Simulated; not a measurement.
# Sn2Mo6, a composed functional: a self-consistent calculation at fixed positions

Program: an electronic-structure code (development build), plane waves with its own PAW datasets. The cell is a known structure type with other elements put in, at an estimated volume. It was generated, and needn't be a real material.

## Input

Lengths are in Å, energies in eV and positions fractional. Keys for the starting density, mixing and convergence are left out.

```yaml
crystal:
  lattice:
    - [5.171051, 0.0, 0.0]
    - [0.0, 5.171051, 0.0]
    - [0.0, 0.0, 5.171051]
  atoms:
    - { symbol: Sn, position: [0.0, 0.0, 0.0] }
    - { symbol: Sn, position: [0.5, 0.5, 0.5] }
    - { symbol: Mo, position: [0.25, 0.0, 0.5] }
    - { symbol: Mo, position: [0.5, 0.75, 0.0] }
    - { symbol: Mo, position: [0.75, 0.0, 0.5] }
    - { symbol: Mo, position: [0.5, 0.25, 0.0] }
    - { symbol: Mo, position: [0.0, 0.5, 0.75] }
    - { symbol: Mo, position: [0.0, 0.5, 0.25] }
kpoints:
  mp_grid: { grid: [4, 4, 4], shift: [0.0, 0.0, 0.0] }
magnetization:
  spin_polarized: false
scf:
  occupations: { method: fermi_dirac }
  lower_state_search: "off"
hamiltonian:
  pseudopotentials: { kind: paw }
  xc: { exchange: b88, correlation: vwn5 }
basis:
  ecutwfc: 420
```

## Result

- Free energy: -42311.9583 eV per cell, -5288.9948 eV per atom (its zero depends on the PAW datasets)
- Energy extrapolated to zero smearing: -42311.8554 eV per cell
- Valence electrons: 112
- k-points at the start of the run: 10
- Spin: not polarised

Electrons near each atom are the smooth valence density's integral over a sphere (radii in Å: Sn 1.40, Mo 1.40). The spheres may overlap, only waves up to 11 Å⁻¹ are summed, and the values aren't ionic charges.

| Atom | Electrons |
|---|---|
| Sn 1 | 12.65 |
| Sn 2 | 12.65 |
| Mo 3 | 12.74 |
| Mo 4 | 12.74 |
| Mo 5 | 12.74 |
| Mo 6 | 12.74 |
| Mo 7 | 12.74 |
| Mo 8 | 12.74 |

Long-wave Fourier components of the smooth valence density, as its integral over the cell times exp(-iG·r), in electrons:

| h k l | d, Å | Re | Im |
|---|---|---|---|
| 0 1 1 | 3.656 | 0.47 | 0.00 |
| 0 1 -1 | 3.656 | 0.47 | 0.00 |
| 1 0 1 | 3.656 | 0.47 | 0.00 |
| 1 0 -1 | 3.656 | 0.47 | 0.00 |
| 1 1 0 | 3.656 | 0.47 | 0.00 |
| 1 -1 0 | 3.656 | 0.47 | 0.00 |
| 0 0 2 | 2.586 | 27.4 | 0.00 |
| 0 2 0 | 2.586 | 27.4 | 0.00 |
| 2 0 0 | 2.586 | 27.4 | 0.00 |
| 0 1 2 | 2.313 | 22.1 | 0.00 |
| 0 1 -2 | 2.313 | 22.1 | 0.00 |
| 0 2 1 | 2.313 | -22.1 | 0.00 |
| 0 2 -1 | 2.313 | -22.1 | 0.00 |
| 1 0 2 | 2.313 | -22.1 | 0.00 |

This state isn't known to be the ground state.
